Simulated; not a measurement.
# Cl4S2Bi2Ag2, a composed functional: a self-consistent calculation at fixed positions

Program: an electronic-structure code (development build), plane waves with its own PAW datasets. The cell is a crystal's, with a point defect. It was generated, and needn't be a real material.

## Input

Lengths are in Å, energies in eV and positions fractional. Keys for the starting density, mixing and convergence are left out.

```yaml
crystal:
  lattice:
    - [3.861961, 0.038122, -0.034793]
    - [1.865162, -6.825191, -0.091711]
    - [0.077313, -0.095646, -8.236344]
  atoms:
    - { symbol: Cl, position: [0.287838, 0.316651, 0.428888] }
    - { symbol: S, position: [0.674902, 0.68232, 0.935774] }
    - { symbol: Cl, position: [0.668236, 0.69247, 0.569524] }
    - { symbol: Cl, position: [0.39174, 0.309608, 0.051062] }
    - { symbol: Bi, position: [0.300018, 0.413801, 0.754105] }
    - { symbol: Bi, position: [0.698942, 0.589874, 0.272562] }
    - { symbol: Ag, position: [0.030792, 0.963338, 0.498573] }
    - { symbol: Ag, position: [0.012278, 0.986579, 0.005157] }
    - { symbol: S, position: [0.926806, 0.164365, 0.765609] }
    - { symbol: Cl, position: [0.061189, 0.858507, 0.257133] }
kpoints:
  mp_grid: { grid: [5, 3, 3], shift: [0.5, 0.5, 0.0] }
magnetization:
  spin_polarized: false
scf:
  occupations: { method: fermi_dirac }
  lower_state_search: "off"
hamiltonian:
  pseudopotentials: { kind: paw }
  xc: { exchange: { b88: 0.64, slater: 0.36 }, correlation: vwn5 }
basis:
  ecutwfc: 420
```

## Result

- Free energy: -46064.6277 eV per cell, -4606.4628 eV per atom (its zero depends on the PAW datasets)
- Energy extrapolated to zero smearing: -46064.6159 eV per cell
- Valence electrons: 108
- k-points at the start of the run: 23
- Spin: not polarised

Electrons near each atom are the smooth valence density's integral over a sphere (radii in Å: Cl 1.28, S 1.32, Bi 1.40, Ag 1.40). The spheres may overlap, only waves up to 11 Å⁻¹ are summed, and the values aren't ionic charges.

| Atom | Electrons |
|---|---|
| Cl 1 | 6.23 |
| S 2 | 5.23 |
| Cl 3 | 6.31 |
| Cl 4 | 6.27 |
| Bi 5 | 12.76 |
| Bi 6 | 12.66 |
| Ag 7 | 18.22 |
| Ag 8 | 18.23 |
| S 9 | 5.52 |
| Cl 10 | 6.61 |

Long-wave Fourier components of the smooth valence density, as its integral over the cell times exp(-iG·r), in electrons:

| h k l | d, Å | Re | Im |
|---|---|---|---|
| 0 0 1 | 8.234 | -1.67 | -1.40 |
| 0 1 0 | 6.842 | 9.78 | 5.08 |
| 0 1 1 | 5.322 | 14.4 | -7.11 |
| 0 1 -1 | 5.204 | -10.9 | -3.05 |
| 0 0 2 | 4.117 | 14.6 | 3.90 |
| 1 0 0 | 3.735 | 21.5 | -4.07 |
| 1 1 0 | 3.697 | 21.1 | 1.66 |
| 0 1 2 | 3.563 | 34.9 | 0.22 |
| 0 1 -2 | 3.493 | 33.3 | 5.93 |
| 0 2 0 | 3.421 | 20.4 | 10.1 |
| 1 0 1 | 3.417 | 7.48 | -0.47 |
| 1 1 1 | 3.403 | -6.12 | 1.36 |
| 1 0 -1 | 3.386 | -9.56 | 2.37 |
| 1 1 -1 | 3.342 | 11.2 | 4.10 |

This state isn't known to be the ground state.
